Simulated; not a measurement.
# CsZn4As3, LDA: a self-consistent calculation at fixed positions

Program: an electronic-structure code (development build), plane waves with its own PAW datasets. The cell is a slab in vacuum. It was generated, and needn't be a real material.

## Input

Lengths are in Å, energies in eV and positions fractional. Keys for the starting density, mixing and convergence are left out.

```yaml
crystal:
  lattice:
    - [4.166642, 0.0, 0.0]
    - [-0.002019, -10.528639, 0.0]
    - [0.0, 0.0, 19.62433336]
  atoms:
    - { symbol: Cs, position: [0.005167, 0.509985, 0.55737009] }
    - { symbol: Zn, position: [0.955139, 0.172756, 0.4592552] }
    - { symbol: Zn, position: [0.506472, 0.129092, 0.55397964] }
    - { symbol: Zn, position: [0.030049, 0.855869, 0.43313573] }
    - { symbol: Zn, position: [0.529466, 0.840735, 0.56686427] }
    - { symbol: As, position: [0.514284, 0.279674, 0.46006009] }
    - { symbol: As, position: [0.519479, 0.725601, 0.44425581] }
    - { symbol: As, position: [0.996044, 0.975001, 0.54316204] }
kpoints:
  mp_grid: { grid: [4, 2, 1], shift: [0.0, 0.5, 0.0] }
magnetization:
  spin_polarized: false
scf:
  occupations: { method: gaussian, width: 0.1057 }
  lower_state_search: "off"
hamiltonian:
  pseudopotentials: { kind: paw }
  xc: lda
efield:
  axis: 3
  dipole_correction: true
  amplitude: 0.079
basis:
  ecutwfc: 420
```

## Result

- Free energy: -32808.1789 eV per cell, -4101.0224 eV per atom (its zero depends on the PAW datasets)
- Energy extrapolated to zero smearing: -32808.1705 eV per cell
- Valence electrons: 102
- k-points at the start of the run: 4
- Spin: not polarised

Electrons near each atom are the smooth valence density's integral over a sphere (radii in Å: Cs 1.40, Zn 1.40, As 1.40). The spheres may overlap, only waves up to 11 Å⁻¹ are summed, and the values aren't ionic charges.

| Atom | Electrons |
|---|---|
| Cs 1 | 6.66 |
| Zn 2 | 11.42 |
| Zn 3 | 11.20 |
| Zn 4 | 11.18 |
| Zn 5 | 11.10 |
| As 6 | 14.20 |
| As 7 | 13.92 |
| As 8 | 14.15 |

Long-wave Fourier components of the smooth valence density, as its integral over the cell times exp(-iG·r), in electrons:

| h k l | d, Å | Re | Im |
|---|---|---|---|
| 0 0 1 | 19.624 | -95.2 | -0.92 |
| 0 1 0 | 10.529 | 28.2 | 3.09 |
| 0 0 2 | 9.812 | 76.3 | 2.07 |
| 0 1 1 | 9.278 | -25.9 | 1.86 |
| 0 1 -1 | 9.278 | -26.9 | -5.25 |
| 0 1 2 | 7.178 | 20.8 | -8.83 |
| 0 1 -2 | 7.178 | 22.1 | 4.78 |
| 0 0 3 | 6.541 | -49.8 | -3.49 |
| 0 1 3 | 5.556 | -14.2 | 16.3 |
| 0 1 -3 | 5.556 | -14.4 | -2.59 |
| 0 2 0 | 5.264 | -19.6 | 4.66 |
| 0 2 1 | 5.085 | 19.0 | 9.26 |
| 0 2 -1 | 5.085 | 17.8 | -16.9 |
| 0 0 4 | 4.906 | 21.1 | 5.01 |

This state isn't known to be the ground state.
